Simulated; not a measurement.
# ErS2, PBE: a self-consistent calculation at fixed positions

Program: an electronic-structure code (development build), plane waves with its own PAW datasets. The system is an isolated atom, molecule or cluster in a periodic box.

## Input

Lengths are in Å, energies in eV and positions fractional. Keys for the starting density, mixing and convergence are left out.

```yaml
crystal:
  lattice:
    - [14.802875, 0.0, 0.0]
    - [0.0, 14.802875, 0.0]
    - [0.0, 0.0, 14.802875]
  atoms:
    - { symbol: Er, position: [0.5, 0.5, 0.5], spin: 3 }
    - { symbol: S, position: [0.5, 0.5, 0.66778036] }
    - { symbol: S, position: [0.5, 0.5, 0.33221964] }
kpoints:
  mp_grid: { grid: [1, 1, 1], shift: [0.0, 0.0, 0.0] }
magnetization:
  spin_polarized: true
scf:
  occupations: { method: fermi_dirac }
hamiltonian:
  pseudopotentials: { kind: paw }
  xc: pbe
basis:
  ecutwfc: 420
```

## Result

- Free energy: -13890.3452 eV per cell, -4630.1151 eV per atom (its zero depends on the PAW datasets)
- Energy extrapolated to zero smearing: -13890.2853 eV per cell
- Valence electrons: 34
- k-points at the start of the run: 1 (the crystal's symmetry wasn't imposed)
- Spin: collinear
- Total spin moment of the cell: about 4.0 μB

Electrons near each atom are the smooth valence density's integral over a sphere (radii in Å: Er 1.40, S 1.32). The spheres may overlap, only waves up to 11 Å⁻¹ are summed, and the values aren't ionic charges. The spin moments are the program's own, from other spheres that don't overlap.

| Atom | Electrons | Spin moment, μB |
|---|---|---|
| Er 1 | 19.95 | 2.50 |
| S 2 | 5.11 | 0.45 |
| S 3 | 5.11 | 0.45 |

Long-wave Fourier components of the smooth valence density, as its integral over the cell times exp(-iG·r), in electrons:

| h k l | d, Å | Re | Im |
|---|---|---|---|
| 0 0 1 | 14.803 | -26.8 | 0.00 |
| 0 1 0 | 14.803 | -33.1 | 0.00 |
| 1 0 0 | 14.803 | -33.1 | 0.00 |
| 0 1 1 | 10.467 | 26.3 | 0.00 |
| 0 1 -1 | 10.467 | 26.3 | 0.00 |
| 1 0 1 | 10.467 | 26.3 | 0.00 |
| 1 0 -1 | 10.467 | 26.3 | 0.00 |
| 1 1 0 | 10.467 | 32.3 | 0.00 |
| 1 -1 0 | 10.467 | 32.3 | 0.00 |
| 1 1 1 | 8.546 | -25.7 | 0.00 |
| 1 1 -1 | 8.546 | -25.7 | 0.00 |
| 1 -1 1 | 8.546 | -25.7 | 0.00 |
| 1 -1 -1 | 8.546 | -25.7 | 0.00 |
| 0 0 2 | 7.401 | 13.8 | 0.00 |

This state isn't known to be the ground state.
